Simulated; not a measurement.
# AgO2Fe, r2SCAN +U with spin-orbit coupling: a self-consistent calculation at fixed positions

Program: an electronic-structure code (development build), plane waves with its own PAW datasets. The cell is strained, with displaced atoms. It was generated, and needn't be a real material.

## Input

Lengths are in Å, energies in eV and positions fractional. Keys for the starting density, mixing and convergence are left out.

```yaml
crystal:
  lattice:
    - [3.078724, 0.020772, 0.00984]
    - [-1.521373, 2.624661, 0.025128]
    - [-1.513303, 0.938704, 6.180339]
  atoms:
    - { symbol: Ag, position: [0.025665, 0.993485, 0.992708] }
    - { symbol: O, position: [0.114718, 0.909799, 0.331625] }
    - { symbol: O, position: [0.898265, 0.12725, 0.668497] }
    - { symbol: Fe, position: [0.502747, 0.522397, 0.509403], spin: 4, spin_axis: [-0.23529, 0.14595, 0.96091] }
kpoints:
  mp_grid: { grid: [7, 7, 3], shift: [0.5, 0.5, 0.5] }
magnetization:
  noncollinear: true
  spin_orbit: true
scf:
  occupations: { method: fermi_dirac }
hamiltonian:
  pseudopotentials: { kind: paw_fr }
  xc: r2scan
  hubbard:
    projectors: all-electron-ortho-atomic
    sites: [{ species: Fe, l: d, u_eff: 2.14 }]
basis:
  ecutwfc: 500
```

## Result

- Free energy: -13216.4109 eV per cell, -3304.1027 eV per atom (its zero depends on the PAW datasets)
- Energy extrapolated to zero smearing: -13216.4107 eV per cell
- Valence electrons: 47
- k-points at the start of the run: 147
- Spin: spinor wavefunctions
- Total spin moment of the cell: about (-1.2, 0.7, 4.8) μB

Electrons near each atom are the smooth valence density's integral over a sphere (radii in Å: Ag 1.40, O 0.95, Fe 1.40). The spheres may overlap, only waves up to 11 Å⁻¹ are summed, and the values aren't ionic charges. The spin moments are the program's own, under a smooth weight round each atom that overlaps its neighbours', so an atom can show some of a neighbour's spin and they needn't add up to the total.

| Atom | Electrons | Spin moment (x, y, z), μB |
|---|---|---|
| Ag 1 | 18.18 | -0.01, 0.01, 0.06 |
| O 2 | 5.71 | -0.15, 0.09, 0.60 |
| O 3 | 5.79 | -0.16, 0.10, 0.66 |
| Fe 4 | 15.59 | -0.96, 0.60, 3.93 |

Eigenvalues of the Hubbard occupation matrices (spin and orbital together):

- Fe 4 3d: 0.07 0.08 0.09 0.28 0.28 0.99 0.99 1.00 1.00 1.00

Long-wave Fourier components of the smooth valence density, as the integral over the cell of the density times exp(-iG·r), in electrons:

| h k l | d, Å | Re | Im |
|---|---|---|---|
| 0 0 1 | 6.174 | -2.86 | 1.60 |
| 0 0 2 | 3.087 | 19.4 | -0.12 |
| 1 0 0 | 2.653 | 7.33 | -1.91 |
| 1 -1 -1 | 2.618 | 6.96 | -4.18 |
| 0 1 0 | 2.600 | 7.33 | 1.15 |
| 1 0 -1 | 2.557 | 22.2 | -1.92 |
| 0 1 1 | 2.549 | 22.2 | -1.19 |
| 1 -1 0 | 2.537 | 22.4 | -0.82 |
| 1 0 1 | 2.333 | 12.7 | -1.60 |
| 1 -1 -2 | 2.301 | 11.9 | -1.16 |
| 0 1 -1 | 2.268 | 12.5 | -0.06 |
| 0 1 2 | 2.170 | -5.72 | 4.28 |
| 1 0 -2 | 2.151 | -6.19 | -2.97 |
| 1 -1 1 | 2.145 | -6.09 | -2.48 |

This state isn't known to be the ground state.
